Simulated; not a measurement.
# Nb, r2SCAN: a self-consistent calculation at fixed positions

Program: an electronic-structure code (development build), plane waves with its own PAW datasets. The system is an isolated atom, molecule or cluster in a periodic box.

## Input

Lengths are in Å, energies in eV and positions fractional. Keys for the starting density, mixing and convergence are left out.

```yaml
crystal:
  lattice:
    - [7.101717, 0.0, 0.0]
    - [0.0, 7.101717, 0.0]
    - [0.0, 0.0, 7.101717]
  atoms:
    - { symbol: Nb, position: [0.5, 0.5, 0.5], spin: 5.0 }
kpoints:
  mp_grid: { grid: [1, 1, 1], shift: [0.0, 0.0, 0.0] }
magnetization:
  spin_polarized: true
scf:
  occupations: { method: gaussian, width: 0.015 }
hamiltonian:
  pseudopotentials: { kind: paw }
  xc: r2scan
basis:
  ecutwfc: 500
```

## Result

- Free energy: -4557.4178 eV per cell, -4557.4178 eV per atom (its zero depends on the PAW datasets)
- Energy extrapolated to zero smearing: -4557.4178 eV per cell
- Valence electrons: 13
- k-points at the start of the run: 1 (the crystal's symmetry wasn't imposed)
- Spin: collinear
- Total spin moment of the cell: about 5.0 μB

Electrons near each atom are the smooth valence density's integral over a sphere (radii in Å: Nb 1.40). The spheres may overlap, only waves up to 11 Å⁻¹ are summed, and the values aren't ionic charges. The spin moments are the program's own, from other spheres that don't overlap.

| Atom | Electrons | Spin moment, μB |
|---|---|---|
| Nb 1 | 11.09 | 4.88 |

Long-wave Fourier components of the smooth valence density, as its integral over the cell times exp(-iG·r), in electrons:

| h k l | d, Å | Re | Im |
|---|---|---|---|
| 0 0 1 | 7.102 | -11.3 | 0.00 |
| 0 1 0 | 7.102 | -11.3 | 0.00 |
| 1 0 0 | 7.102 | -11.3 | 0.00 |
| 0 1 1 | 5.022 | 10.1 | 0.00 |
| 0 1 -1 | 5.022 | 9.87 | 0.00 |
| 1 0 1 | 5.022 | 10.1 | 0.00 |
| 1 0 -1 | 5.022 | 9.87 | 0.00 |
| 1 1 0 | 5.022 | 10.1 | 0.00 |
| 1 -1 0 | 5.022 | 9.87 | 0.00 |
| 1 1 1 | 4.100 | -9.08 | 0.00 |
| 1 1 -1 | 4.100 | -8.85 | 0.00 |
| 1 -1 1 | 4.100 | -8.85 | 0.00 |
| 1 -1 -1 | 4.100 | -8.85 | 0.00 |
| 0 0 2 | 3.551 | 8.11 | 0.00 |

This state isn't known to be the ground state.
